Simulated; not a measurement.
# TaB2, PBEsol: a self-consistent calculation at fixed positions

Program: an electronic-structure code (development build), plane waves with its own PAW datasets. The cell is strained, with displaced atoms. It was generated, and needn't be a real material.

## Input

Lengths are in Å, energies in eV and positions fractional. Keys for the starting density, mixing and convergence are left out.

```yaml
crystal:
  lattice:
    - [3.116649, 0.004629, 0.03697]
    - [-1.554316, 2.706899, -0.034893]
    - [0.038665, -0.019815, 3.218935]
  atoms:
    - { symbol: Ta, position: [0.089314, 0.026743, 0.985424] }
    - { symbol: B, position: [0.26457, 0.652779, 0.540555] }
    - { symbol: B, position: [0.766062, 0.358076, 0.506974] }
kpoints:
  mp_grid: { grid: [7, 7, 6], shift: [0.5, 0.5, 0.0] }
magnetization:
  spin_polarized: false
scf:
  occupations: { method: fermi_dirac, width: 0.0522 }
  lower_state_search: "off"
hamiltonian:
  pseudopotentials: { kind: paw }
  xc: pbesol
basis:
  ecutwfc: 420
```

## Result

- Free energy: -10111.4677 eV per cell, -3370.4892 eV per atom (its zero depends on the PAW datasets)
- Energy extrapolated to zero smearing: -10111.4631 eV per cell
- Valence electrons: 19
- k-points at the start of the run: 148
- Spin: not polarised

Electrons near each atom are the smooth valence density's integral over a sphere (radii in Å: Ta 1.40, B 1.15). The spheres may overlap, only waves up to 11 Å⁻¹ are summed, and the values aren't ionic charges.

| Atom | Electrons |
|---|---|
| Ta 1 | 11.77 |
| B 2 | 3.84 |
| B 3 | 3.71 |

Long-wave Fourier components of the smooth valence density, as the integral over the cell of the density times exp(-iG·r), in electrons:

| h k l | d, Å | Re | Im |
|---|---|---|---|
| 0 0 1 | 3.218 | 4.03 | 1.18 |
| 0 1 0 | 2.709 | 4.17 | -0.91 |
| 1 0 0 | 2.705 | 5.01 | -3.13 |
| 1 -1 0 | 2.697 | 3.29 | -2.11 |
| 1 -1 1 | 2.095 | 4.65 | -1.34 |
| 1 0 1 | 2.086 | 3.34 | -1.67 |
| 0 1 -1 | 2.085 | 4.57 | -0.84 |
| 0 1 1 | 2.060 | 4.30 | -0.40 |
| 1 0 -1 | 2.056 | 2.54 | -2.19 |
| 1 -1 -1 | 2.041 | 4.25 | -1.53 |
| 0 0 2 | 1.609 | 2.23 | 0.20 |
| 1 1 0 | 1.565 | 1.37 | -1.18 |
| 1 -2 0 | 1.560 | 1.98 | -0.37 |
| 2 -1 0 | 1.558 | 1.00 | -1.37 |

This state isn't known to be the ground state.
